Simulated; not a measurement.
# C2PtRb2, PBE: a self-consistent calculation at fixed positions

Program: an electronic-structure code (development build), plane waves with its own PAW datasets. The cell is strained, with displaced atoms. It was generated, and needn't be a real material.

## Input

Lengths are in Å, energies in eV and positions fractional. Keys for the starting density, mixing and convergence are left out.

```yaml
crystal:
  lattice:
    - [5.400193, 0.024323, -0.071981]
    - [-2.679032, 4.534227, 0.082671]
    - [-0.070046, 0.052454, 5.384748]
  atoms:
    - { symbol: C, position: [0.001955, 0.004459, 0.37632] }
    - { symbol: C, position: [0.014367, 0.002369, 0.619196] }
    - { symbol: Pt, position: [0.960614, 0.972547, 0.974451] }
    - { symbol: Rb, position: [0.289634, 0.649459, 0.293342] }
    - { symbol: Rb, position: [0.669485, 0.327748, 0.741095] }
kpoints:
  mp_grid: { grid: [4, 4, 4], shift: [0.5, 0.5, 0.0] }
magnetization:
  spin_polarized: false
scf:
  occupations: { method: fermi_dirac }
  lower_state_search: "off"
hamiltonian:
  pseudopotentials: { kind: paw }
  xc: pbe
basis:
  ecutwfc: 420
```

## Result

- Free energy: -19559.4298 eV per cell, -3911.8860 eV per atom (its zero depends on the PAW datasets)
- Energy extrapolated to zero smearing: -19559.4293 eV per cell
- Valence electrons: 44
- k-points at the start of the run: 32
- Spin: not polarised

Electrons near each atom are the smooth valence density's integral over a sphere (radii in Å: C 1.06, Pt 1.40, Rb 1.40). The spheres may overlap, only waves up to 11 Å⁻¹ are summed, and the values aren't ionic charges.

| Atom | Electrons |
|---|---|
| C 1 | 4.11 |
| C 2 | 4.26 |
| Pt 3 | 17.17 |
| Rb 4 | 7.48 |
| Rb 5 | 7.49 |

Long-wave Fourier components of the smooth valence density, as its integral over the cell times exp(-iG·r), in electrons:

| h k l | d, Å | Re | Im |
|---|---|---|---|
| 0 0 1 | 5.383 | 8.01 | 2.62 |
| 1 0 0 | 4.661 | 16.1 | 2.65 |
| 1 -1 0 | 4.623 | 13.7 | 0.48 |
| 0 1 0 | 4.546 | 14.2 | 1.88 |
| 1 -1 -1 | 3.565 | 1.31 | -2.05 |
| 1 0 -1 | 3.546 | 17.9 | 3.67 |
| 0 1 1 | 3.508 | 16.9 | 3.75 |
| 1 0 1 | 3.502 | -1.03 | 4.87 |
| 1 -1 1 | 3.451 | 16.9 | 2.47 |
| 0 1 -1 | 3.439 | 1.12 | -1.03 |
| 2 -1 0 | 2.699 | 20.0 | 4.02 |
| 0 0 2 | 2.691 | 2.92 | 4.63 |
| 1 1 0 | 2.653 | 19.3 | 4.95 |
| 1 -2 0 | 2.632 | 20.0 | -1.05 |

This state isn't known to be the ground state.
